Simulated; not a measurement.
# Nb4Te6O4, a composed functional: a self-consistent calculation at fixed positions

Program: an electronic-structure code (development build), plane waves with its own PAW datasets. The cell is a known structure type with other elements put in, at an estimated volume. It was generated, and needn't be a real material.

## Input

Lengths are in Å, energies in eV and positions fractional. Keys for the starting density, mixing and convergence are left out.

```yaml
crystal:
  lattice:
    - [0.0, 6.3051789, 0.0]
    - [6.9695377, 0.0, 0.0]
    - [-2.73625931, 3.15258945, -7.43217007]
  atoms:
    - { symbol: Nb, position: [0.59527, 0.31286, 0.31855] }
    - { symbol: Nb, position: [0.91382, 0.18714, 0.68145] }
    - { symbol: Nb, position: [0.40473, 0.68714, 0.68145] }
    - { symbol: Nb, position: [0.08618, 0.81286, 0.31855] }
    - { symbol: Te, position: [0.44814, 0.97005, 0.20542] }
    - { symbol: Te, position: [0.65356, 0.52995, 0.79458] }
    - { symbol: Te, position: [0.55186, 0.02995, 0.79458] }
    - { symbol: Te, position: [0.34644, 0.47005, 0.20542] }
    - { symbol: Te, position: [0.8935, 0.25, 0.0] }
    - { symbol: Te, position: [0.1065, 0.75, 0.0] }
    - { symbol: O, position: [0.24393, 0.35909, 0.59814] }
    - { symbol: O, position: [0.84207, 0.14091, 0.40186] }
    - { symbol: O, position: [0.75607, 0.64091, 0.40186] }
    - { symbol: O, position: [0.15793, 0.85909, 0.59814] }
kpoints:
  mp_grid: { grid: [3, 3, 3], shift: [0.0, 0.5, 0.5] }
magnetization:
  spin_polarized: false
scf:
  occupations: { method: fermi_dirac }
  lower_state_search: "off"
hamiltonian:
  pseudopotentials: { kind: paw }
  xc:
    exchange: { pbe: { weight: 1.0, kappa: 0.801, mu: 0.1513 } }
    correlation: lda
basis:
  ecutwfc: 420
```

## Result

- Free energy: -62346.5049 eV per cell, -4453.3218 eV per atom (its zero depends on the PAW datasets)
- Energy extrapolated to zero smearing: -62346.3616 eV per cell
- Valence electrons: 172
- k-points at the start of the run: 10
- Spin: not polarised

Electrons near each atom are the smooth valence density's integral over a sphere (radii in Å: Nb 1.40, Te 1.40, O 0.95). The spheres may overlap, only waves up to 11 Å⁻¹ are summed, and the values aren't ionic charges.

| Atom | Electrons |
|---|---|
| Nb 1 | 11.29 |
| Nb 2 | 11.29 |
| Nb 3 | 11.29 |
| Nb 4 | 11.29 |
| Te 5 | 14.31 |
| Te 6 | 14.31 |
| Te 7 | 14.31 |
| Te 8 | 14.31 |
| Te 9 | 14.30 |
| Te 10 | 14.30 |
| O 11 | 5.46 |
| O 12 | 5.46 |
| O 13 | 5.46 |
| O 14 | 5.46 |

Long-wave Fourier components of the smooth valence density, as its integral over the cell times exp(-iG·r), in electrons:

| h k l | d, Å | Re | Im |
|---|---|---|---|
| 0 0 1 | 7.432 | 6.84 | 0.00 |
| 1 0 0 | 5.805 | -12.7 | 0.00 |
| 1 0 1 | 5.805 | -12.7 | 0.00 |
| 1 1 0 | 4.665 | 37.3 | 0.00 |
| 1 -1 1 | 4.665 | -37.3 | 0.00 |
| 1 1 1 | 4.077 | 22.7 | 0.00 |
| 1 -1 0 | 4.077 | -22.7 | 0.00 |
| 1 0 2 | 3.896 | 16.7 | 0.00 |
| 1 0 -1 | 3.896 | 16.7 | 0.00 |
| 1 1 -1 | 3.837 | -25.3 | 0.00 |
| 1 -1 2 | 3.837 | 25.3 | 0.00 |
| 0 0 2 | 3.716 | -30.4 | 0.00 |
| 0 2 -1 | 3.467 | -21.9 | 0.00 |
| 0 2 0 | 3.270 | -7.13 | 0.00 |

This state isn't known to be the ground state.
